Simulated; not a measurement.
# Ge8Ho4Pt4, a composed functional: a self-consistent calculation at fixed positions

Program: an electronic-structure code (development build), plane waves with its own PAW datasets. The cell is strained, with displaced atoms. It was generated, and needn't be a real material.

## Input

Lengths are in Å, energies in eV and positions fractional. Keys for the starting density, mixing and convergence are left out.

```yaml
crystal:
  lattice:
    - [-0.014221, -0.009381, 8.828451]
    - [4.40201, 0.007308, -0.007038]
    - [2.221937, 8.295292, -4.426524]
  atoms:
    - { symbol: Ge, position: [0.621771, 0.23288, 0.584845] }
    - { symbol: Ge, position: [0.098362, 0.770966, 0.415745] }
    - { symbol: Ge, position: [0.360187, 0.805356, 0.399491] }
    - { symbol: Ge, position: [0.94828, 0.222859, 0.559456] }
    - { symbol: Ge, position: [0.076695, 0.443901, 0.149587] }
    - { symbol: Ge, position: [0.941407, 0.612306, 0.857913] }
    - { symbol: Ho, position: [0.692212, 0.796695, 0.383112] }
    - { symbol: Ho, position: [0.30531, 0.184274, 0.605777] }
    - { symbol: Ho, position: [0.27032, 0.95835, 0.002188] }
    - { symbol: Ho, position: [0.711033, 0.981014, 0.007201] }
    - { symbol: Pt, position: [0.380644, 0.384944, 0.284885] }
    - { symbol: Pt, position: [0.104348, 0.644181, 0.718515] }
    - { symbol: Pt, position: [0.61482, 0.634839, 0.700336] }
    - { symbol: Pt, position: [0.902825, 0.312075, 0.276238] }
    - { symbol: Ge, position: [0.574636, 0.38869, 0.148123] }
    - { symbol: Ge, position: [0.436701, 0.537824, 0.859727] }
kpoints:
  mp_grid: { grid: [3, 4, 2], shift: [0.5, 0.5, 0.0] }
magnetization:
  spin_polarized: false
scf:
  occupations: { method: fermi_dirac }
  lower_state_search: "off"
hamiltonian:
  pseudopotentials: { kind: paw }
  xc: { exchange: { b88: 0.17, rpbe: 0.83 }, correlation: pbe }
basis:
  ecutwfc: 420
```

## Result

- Free energy: -129915.5662 eV per cell, -8119.7229 eV per atom (its zero depends on the PAW datasets)
- Energy extrapolated to zero smearing: -129914.1658 eV per cell
- Valence electrons: 268
- k-points at the start of the run: 12
- Spin: not polarised

Electrons near each atom are the smooth valence density's integral over a sphere (radii in Å: Ge 1.40, Ho 1.40, Pt 1.40). The spheres may overlap, only waves up to 11 Å⁻¹ are summed, and the values aren't ionic charges.

| Atom | Electrons |
|---|---|
| Ge 1 | 13.17 |
| Ge 2 | 13.02 |
| Ge 3 | 13.24 |
| Ge 4 | 12.98 |
| Ge 5 | 13.21 |
| Ge 6 | 13.05 |
| Ho 7 | 19.00 |
| Ho 8 | 19.03 |
| Ho 9 | 18.90 |
| Ho 10 | 18.89 |
| Pt 11 | 17.28 |
| Pt 12 | 17.10 |
| Pt 13 | 17.17 |
| Pt 14 | 17.16 |
| Ge 15 | 13.22 |
| Ge 16 | 13.14 |

Long-wave Fourier components of the smooth valence density, as its integral over the cell times exp(-iG·r), in electrons:

| h k l | d, Å | Re | Im |
|---|---|---|---|
| 0 0 1 | 8.287 | -19.0 | -6.37 |
| 1 0 -1 | 7.799 | -7.28 | 2.88 |
| 1 0 0 | 7.785 | -13.2 | -6.38 |
| 1 0 -2 | 4.688 | -3.42 | -3.05 |
| 1 0 1 | 4.679 | 3.83 | 2.16 |
| 2 0 -1 | 4.414 | -21.9 | -5.33 |
| 0 1 1 | 4.258 | -17.5 | 3.33 |
| 0 1 0 | 4.251 | -20.6 | 4.40 |
| 0 0 2 | 4.143 | 0.18 | -1.04 |
| 1 -1 -1 | 3.945 | -27.5 | -6.39 |
| 1 1 0 | 3.934 | -5.62 | 4.15 |
| 2 0 -2 | 3.899 | -1.21 | -2.85 |
| 2 0 0 | 3.893 | -3.15 | -10.7 |
| 1 -1 -2 | 3.567 | -0.21 | -5.22 |

This state isn't known to be the ground state.
